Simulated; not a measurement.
# SiCaP4Li2, BLYP: a self-consistent calculation at fixed positions

Program: an electronic-structure code (development build), plane waves with its own PAW datasets. The cell is a known structure type with other elements put in, at an estimated volume. It was generated, and needn't be a real material.

## Input

Lengths are in Å, energies in eV and positions fractional. Keys for the starting density, mixing and convergence are left out.

```yaml
crystal:
  lattice:
    - [-2.884474, 2.884474, 3.706895]
    - [2.884474, -2.884474, 3.706895]
    - [2.884474, 2.884474, -3.706895]
  atoms:
    - { symbol: Si, position: [0.0, 0.0, 0.0] }
    - { symbol: Ca, position: [0.5, 0.5, 0.0] }
    - { symbol: P, position: [0.331, 0.331, 0.378] }
    - { symbol: P, position: [0.669, 0.047, 0.0] }
    - { symbol: P, position: [0.953, 0.953, 0.622] }
    - { symbol: P, position: [0.047, 0.669, 0.0] }
    - { symbol: Li, position: [0.75, 0.25, 0.5] }
    - { symbol: Li, position: [0.25, 0.75, 0.5] }
kpoints:
  mp_grid: { grid: [4, 4, 5], shift: [0.5, 0.5, 0.0] }
magnetization:
  spin_polarized: false
scf:
  occupations: { method: fermi_dirac }
  lower_state_search: "off"
hamiltonian:
  pseudopotentials: { kind: paw }
  xc: blyp
basis:
  ecutwfc: 420
```

## Result

- Free energy: -5906.3953 eV per cell, -738.2994 eV per atom (its zero depends on the PAW datasets)
- Energy extrapolated to zero smearing: -5906.3322 eV per cell
- Valence electrons: 40
- k-points at the start of the run: 26
- Spin: not polarised

Electrons near each atom are the smooth valence density's integral over a sphere (radii in Å: Si 1.40, Ca 1.40, P 1.39, Li 1.40). The spheres may overlap, only waves up to 11 Å⁻¹ are summed, and the values aren't ionic charges.

| Atom | Electrons |
|---|---|
| Si 1 | 5.86 |
| Ca 2 | 8.63 |
| P 3 | 4.95 |
| P 4 | 4.95 |
| P 5 | 4.95 |
| P 6 | 4.95 |
| Li 7 | 3.53 |
| Li 8 | 3.53 |

Long-wave Fourier components of the smooth valence density, as its integral over the cell times exp(-iG·r), in electrons:

| h k l | d, Å | Re | Im |
|---|---|---|---|
| 0 1 0 | 4.553 | -1.98 | 0.00 |
| 0 1 -1 | 4.553 | -1.98 | 0.00 |
| 1 0 0 | 4.553 | -1.98 | 0.00 |
| 1 0 -1 | 4.553 | -1.98 | 0.00 |
| 0 0 1 | 4.079 | 6.30 | 0.00 |
| 1 -1 0 | 4.079 | 6.30 | 0.00 |
| 1 1 -1 | 3.707 | 1.93 | 0.00 |
| 1 -1 1 | 2.885 | 5.35 | 0.00 |
| 1 -1 -1 | 2.885 | 5.35 | 0.00 |
| 0 2 -1 | 2.743 | 9.63 | -5.16 |
| 1 1 0 | 2.743 | 9.63 | 5.14 |
| 1 1 -2 | 2.743 | 9.63 | 5.15 |
| 2 0 -1 | 2.743 | 9.63 | -5.16 |
| 0 1 1 | 2.437 | -4.68 | 2.07 |

This state isn't known to be the ground state.
